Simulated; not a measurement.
# La2Ni2Mg4, a composed functional: a self-consistent calculation at fixed positions

Program: an electronic-structure code (development build), plane waves with its own PAW datasets. The cell matches entry 1532041 of the Crystallography Open Database, at 0.993 times its volume per atom.

## Input

Lengths are in Å, energies in eV and positions fractional. Keys for the starting density, mixing and convergence are left out.

```yaml
crystal:
  lattice:
    - [4.216358, 0.0, 0.0]
    - [2.108179, -5.139017, 0.0]
    - [0.0, 0.0, -8.339742]
  atoms:
    - { symbol: La, position: [0.44029, 0.11942, 0.75] }
    - { symbol: La, position: [0.55971, 0.88058, 0.25] }
    - { symbol: Ni, position: [0.72661, 0.54678, 0.75] }
    - { symbol: Ni, position: [0.27339, 0.45322, 0.25] }
    - { symbol: Mg, position: [0.1543, 0.6914, 0.9448] }
    - { symbol: Mg, position: [0.8457, 0.3086, 0.4448] }
    - { symbol: Mg, position: [0.8457, 0.3086, 0.0552] }
    - { symbol: Mg, position: [0.1543, 0.6914, 0.5552] }
kpoints:
  mp_grid: { grid: [5, 4, 2], shift: [0.0, 0.0, 0.0] }
magnetization:
  spin_polarized: false
scf:
  occupations: { method: cold, width: 0.2567 }
  lower_state_search: "off"
hamiltonian:
  pseudopotentials: { kind: paw }
  xc:
    exchange: { pbe: { weight: 1.0, kappa: 1.142, mu: 0.2302 } }
    correlation: lda
basis:
  ecutwfc: 420
```

## Result

- Free energy: -32178.7166 eV per cell, -4022.3396 eV per atom (its zero depends on the PAW datasets)
- Energy extrapolated to zero smearing: -32178.7220 eV per cell
- Valence electrons: 98
- k-points at the start of the run: 22
- Spin: not polarised

Electrons near each atom are the smooth valence density's integral over a sphere (radii in Å: La 1.40, Ni 1.38, Mg 1.40). The spheres may overlap, only waves up to 11 Å⁻¹ are summed, and the values aren't ionic charges.

| Atom | Electrons |
|---|---|
| La 1 | 8.26 |
| La 2 | 8.26 |
| Ni 3 | 17.55 |
| Ni 4 | 17.55 |
| Mg 5 | 9.00 |
| Mg 6 | 9.00 |
| Mg 7 | 9.00 |
| Mg 8 | 9.00 |

Long-wave Fourier components of the smooth valence density, as its integral over the cell times exp(-iG·r), in electrons:

| h k l | d, Å | Re | Im |
|---|---|---|---|
| 0 1 0 | 5.139 | -32.8 | 0.00 |
| 0 1 1 | 4.375 | -10.7 | 0.00 |
| 0 1 -1 | 4.375 | 10.7 | 0.00 |
| 0 0 2 | 4.170 | -18.6 | 0.00 |
| 1 0 0 | 3.901 | 2.80 | 0.00 |
| 1 1 0 | 3.901 | 2.80 | 0.00 |
| 1 0 1 | 3.533 | -16.8 | 0.00 |
| 1 0 -1 | 3.533 | 16.8 | 0.00 |
| 1 1 1 | 3.533 | 16.8 | 0.00 |
| 1 1 -1 | 3.533 | -16.8 | 0.00 |
| 0 1 2 | 3.238 | 12.5 | 0.00 |
| 0 1 -2 | 3.238 | 12.5 | 0.00 |
| 1 0 2 | 2.849 | 22.8 | 0.00 |
| 1 0 -2 | 2.849 | 22.8 | 0.00 |

This state isn't known to be the ground state.
